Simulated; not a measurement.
# CsCd4As2, a composed functional: a self-consistent calculation at fixed positions

Program: an electronic-structure code (development build), plane waves with its own PAW datasets. The cell is a crystal's, with a point defect. It was generated, and needn't be a real material.

## Input

Lengths are in Å, energies in eV and positions fractional. Keys for the starting density, mixing and convergence are left out.

```yaml
crystal:
  lattice:
    - [4.669109, -0.009506, -0.003775]
    - [-0.009506, 4.669263, 0.064993]
    - [-0.009051, 0.155831, 11.125796]
  atoms:
    - { symbol: Cs, position: [0.977739, 0.049728, 0.494214] }
    - { symbol: Cd, position: [0.003731, 0.510793, 0.150741] }
    - { symbol: Cd, position: [0.491092, 0.046105, 0.167982] }
    - { symbol: Cd, position: [0.988131, 0.508592, 0.84147] }
    - { symbol: Cd, position: [0.514994, 0.001858, 0.841324] }
    - { symbol: As, position: [0.482813, 0.516924, 0.33677] }
    - { symbol: As, position: [0.508942, 0.444649, 0.708965] }
kpoints:
  mp_grid: { grid: [4, 4, 2], shift: [0.0, 0.0, 0.0] }
magnetization:
  spin_polarized: false
scf:
  occupations: { method: fermi_dirac, width: 0.0472 }
  lower_state_search: "off"
hamiltonian:
  pseudopotentials: { kind: paw }
  xc:
    exchange: { pbe: { weight: 1.0, kappa: 0.574, mu: 0.2001 } }
    correlation: lyp
basis:
  ecutwfc: 420
```

## Result

- Free energy: -48248.5065 eV per cell, -6892.6438 eV per atom (its zero depends on the PAW datasets)
- Energy extrapolated to zero smearing: -48248.4958 eV per cell
- Valence electrons: 119
- k-points at the start of the run: 20
- Spin: not polarised

Electrons near each atom are the smooth valence density's integral over a sphere (radii in Å: Cs 1.40, Cd 1.40, As 1.40). The spheres may overlap, only waves up to 11 Å⁻¹ are summed, and the values aren't ionic charges.

| Atom | Electrons |
|---|---|
| Cs 1 | 6.67 |
| Cd 2 | 18.57 |
| Cd 3 | 18.59 |
| Cd 4 | 18.64 |
| Cd 5 | 18.68 |
| As 6 | 13.80 |
| As 7 | 13.97 |

Long-wave Fourier components of the smooth valence density, as its integral over the cell times exp(-iG·r), in electrons:

| h k l | d, Å | Re | Im |
|---|---|---|---|
| 0 0 1 | 11.123 | 22.4 | 1.21 |
| 0 0 2 | 5.561 | -40.2 | 5.99 |
| 1 0 0 | 4.669 | -19.6 | 1.60 |
| 0 1 0 | 4.668 | -19.8 | -7.55 |
| 0 1 1 | 4.348 | 3.95 | -0.54 |
| 1 0 -1 | 4.308 | 11.1 | 1.26 |
| 1 0 1 | 4.303 | 0.77 | -0.03 |
| 0 1 -1 | 4.262 | 1.26 | 1.92 |
| 0 0 3 | 3.708 | -44.4 | -8.87 |
| 0 1 2 | 3.626 | 9.45 | 0.59 |
| 1 0 -2 | 3.579 | 23.8 | 5.46 |
| 1 0 2 | 3.573 | 19.8 | -5.29 |
| 0 1 -2 | 3.527 | 21.4 | 5.68 |
| 1 -1 0 | 3.308 | -32.6 | -6.52 |

This state isn't known to be the ground state.
